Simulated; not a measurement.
# Te2Tb2K2, PBEsol with spin-orbit coupling: a self-consistent calculation at fixed positions

Program: an electronic-structure code (development build), plane waves with its own PAW datasets. The cell is a known structure type with other elements put in, at an estimated volume. It was generated, and needn't be a real material.

## Input

Lengths are in Å, energies in eV and positions fractional. Keys for the starting density, mixing and convergence are left out.

```yaml
crystal:
  lattice:
    - [5.1044374, 0.0, 0.0]
    - [0.0, 5.1044374, 0.0]
    - [0.0, 0.0, 8.14030601]
  atoms:
    - { symbol: Te, position: [0.25, 0.25, 0.2056] }
    - { symbol: Te, position: [0.75, 0.75, 0.7944] }
    - { symbol: Tb, position: [0.75, 0.25, 0.0], spin: 6, spin_axis: [0.0, 0.0, 1.0] }
    - { symbol: Tb, position: [0.25, 0.75, 0.0], spin: -6, spin_axis: [0.0, 0.0, 1.0] }
    - { symbol: K, position: [0.25, 0.25, 0.67] }
    - { symbol: K, position: [0.75, 0.75, 0.33] }
kpoints:
  mp_grid: { grid: [4, 4, 3], shift: [0.0, 0.0, 0.0] }
magnetization:
  noncollinear: true
  spin_orbit: true
scf:
  occupations: { method: fermi_dirac, width: 0.0121 }
hamiltonian:
  pseudopotentials: { kind: paw_fr }
  xc: pbesol
basis:
  ecutwfc: 420
```

## Result

- Free energy: -36540.5483 eV per cell, -6090.0914 eV per atom (its zero depends on the PAW datasets)
- Energy extrapolated to zero smearing: -36540.5428 eV per cell
- Valence electrons: 88
- k-points at the start of the run: 13
- Spin: spinor wavefunctions
- Total spin moment of the cell: about (0.0, 0.0, 0.0) μB

Electrons near each atom are the smooth valence density's integral over a sphere (radii in Å: Te 1.40, Tb 1.40, K 1.40). The spheres may overlap, only waves up to 11 Å⁻¹ are summed, and the values aren't ionic charges. The spin moments are the program's own, under a smooth weight round each atom that overlaps its neighbours', so an atom can show some of a neighbour's spin and they needn't add up to the total.

| Atom | Electrons | Spin moment (x, y, z), μB |
|---|---|---|
| Te 1 | 14.23 | 0.00, 0.00, 0.00 |
| Te 2 | 14.23 | 0.00, 0.00, 0.00 |
| Tb 3 | 16.88 | 0.00, 0.00, 5.48 |
| Tb 4 | 16.88 | 0.00, 0.00, -5.48 |
| K 5 | 7.85 | 0.00, 0.00, 0.00 |
| K 6 | 7.85 | 0.00, 0.00, 0.00 |

Long-wave Fourier components of the smooth valence density, as its integral over the cell times exp(-iG·r), in electrons:

| h k l | d, Å | Re | Im |
|---|---|---|---|
| 0 0 1 | 8.140 | 35.4 | 0.00 |
| 0 1 1 | 4.325 | -11.9 | 0.00 |
| 0 1 -1 | 4.325 | 11.9 | 0.00 |
| 1 0 1 | 4.325 | -11.9 | 0.00 |
| 1 0 -1 | 4.325 | 11.9 | 0.00 |
| 0 0 2 | 4.070 | 1.51 | 0.00 |
| 1 1 0 | 3.609 | -7.39 | 0.00 |
| 1 -1 0 | 3.609 | 7.39 | 0.00 |
| 1 1 1 | 3.300 | 24.4 | 0.00 |
| 1 1 -1 | 3.300 | 24.4 | 0.00 |
| 1 -1 1 | 3.300 | -24.4 | 0.00 |
| 1 -1 -1 | 3.300 | -24.4 | 0.00 |
| 0 1 2 | 3.182 | -19.3 | 0.00 |
| 0 1 -2 | 3.182 | 19.3 | 0.00 |

A later search on this cell and these settings reached a state 4.2 meV per atom lower, so the state above isn't the ground state. An open f shell has many self-consistent states, and a run often ends in a higher one.
